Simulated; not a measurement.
# Zr2Ti2As2, a composed functional: a self-consistent calculation at fixed positions

Program: an electronic-structure code (development build), plane waves with its own PAW datasets. The cell matches entry 4000091 of the Crystallography Open Database, at 1.002 times its volume per atom.

## Input

Lengths are in Å, energies in eV and positions fractional. Keys for the starting density, mixing and convergence are left out.

```yaml
crystal:
  lattice:
    - [0.0, 3.794805, 0.0]
    - [3.794805, 0.0, 0.0]
    - [1.897403, 1.897403, -7.404913]
  atoms:
    - { symbol: Zr, position: [0.32097, 0.32097, 0.35806] }
    - { symbol: Zr, position: [0.67903, 0.67903, 0.64194] }
    - { symbol: Ti, position: [0.5, 0.0, 0.0], spin: 1.0 }
    - { symbol: Ti, position: [0.0, 0.5, 0.0], spin: 1.0 }
    - { symbol: As, position: [0.13029, 0.13029, 0.73942] }
    - { symbol: As, position: [0.86971, 0.86971, 0.26058] }
kpoints:
  mp_grid: { grid: [5, 5, 3], shift: [0, 0, 0] }
magnetization:
  spin_polarized: true
scf:
  occupations: { method: gaussian, width: 0.2819 }
hamiltonian:
  pseudopotentials: { kind: paw }
  xc:
    exchange: hjs_pbesol
    correlation: pbesol
    exx: { coeff: 0.247, omega: 0.275 }
basis:
  ecutwfc: 420
```

## Result

- Free energy: -22912.5891 eV per cell, -3818.7649 eV per atom (its zero depends on the PAW datasets)
- Energy extrapolated to zero smearing: -22912.5515 eV per cell
- Valence electrons: 78
- k-points at the start of the run: 24
- Spin: collinear
- Total spin moment of the cell: about 0.0 μB

Electrons near each atom are the smooth valence density's integral over a sphere (radii in Å: Zr 1.40, Ti 1.40, As 1.40). The spheres may overlap, only waves up to 11 Å⁻¹ are summed, and the values aren't ionic charges. The spin moments are the program's own, from other spheres that don't overlap.

| Atom | Electrons | Spin moment, μB |
|---|---|---|
| Zr 1 | 10.02 | 0.00 |
| Zr 2 | 10.02 | 0.00 |
| Ti 3 | 11.08 | 0.41 |
| Ti 4 | 11.08 | -0.41 |
| As 5 | 14.47 | 0.00 |
| As 6 | 14.47 | 0.00 |

Long-wave Fourier components of the smooth valence density, as its integral over the cell times exp(-iG·r), in electrons:

| h k l | d, Å | Re | Im |
|---|---|---|---|
| 0 0 1 | 7.405 | 6.83 | 0.00 |
| 0 0 2 | 3.703 | -8.55 | 0.00 |
| 0 1 0 | 3.676 | 9.09 | 0.00 |
| 1 0 0 | 3.676 | 9.09 | 0.00 |
| 0 1 1 | 3.676 | 9.09 | 0.00 |
| 1 0 1 | 3.676 | 9.09 | 0.00 |
| 0 1 2 | 3.009 | -4.24 | 0.00 |
| 0 1 -1 | 3.009 | -4.24 | 0.00 |
| 1 0 2 | 3.009 | -4.24 | 0.00 |
| 1 0 -1 | 3.009 | -4.24 | 0.00 |
| 1 1 1 | 2.683 | 15.7 | 0.00 |
| 1 -1 0 | 2.683 | 15.7 | 0.00 |
| 1 1 2 | 2.523 | -19.4 | 0.00 |
| 1 1 0 | 2.523 | -19.3 | 0.00 |

This state isn't known to be the ground state.
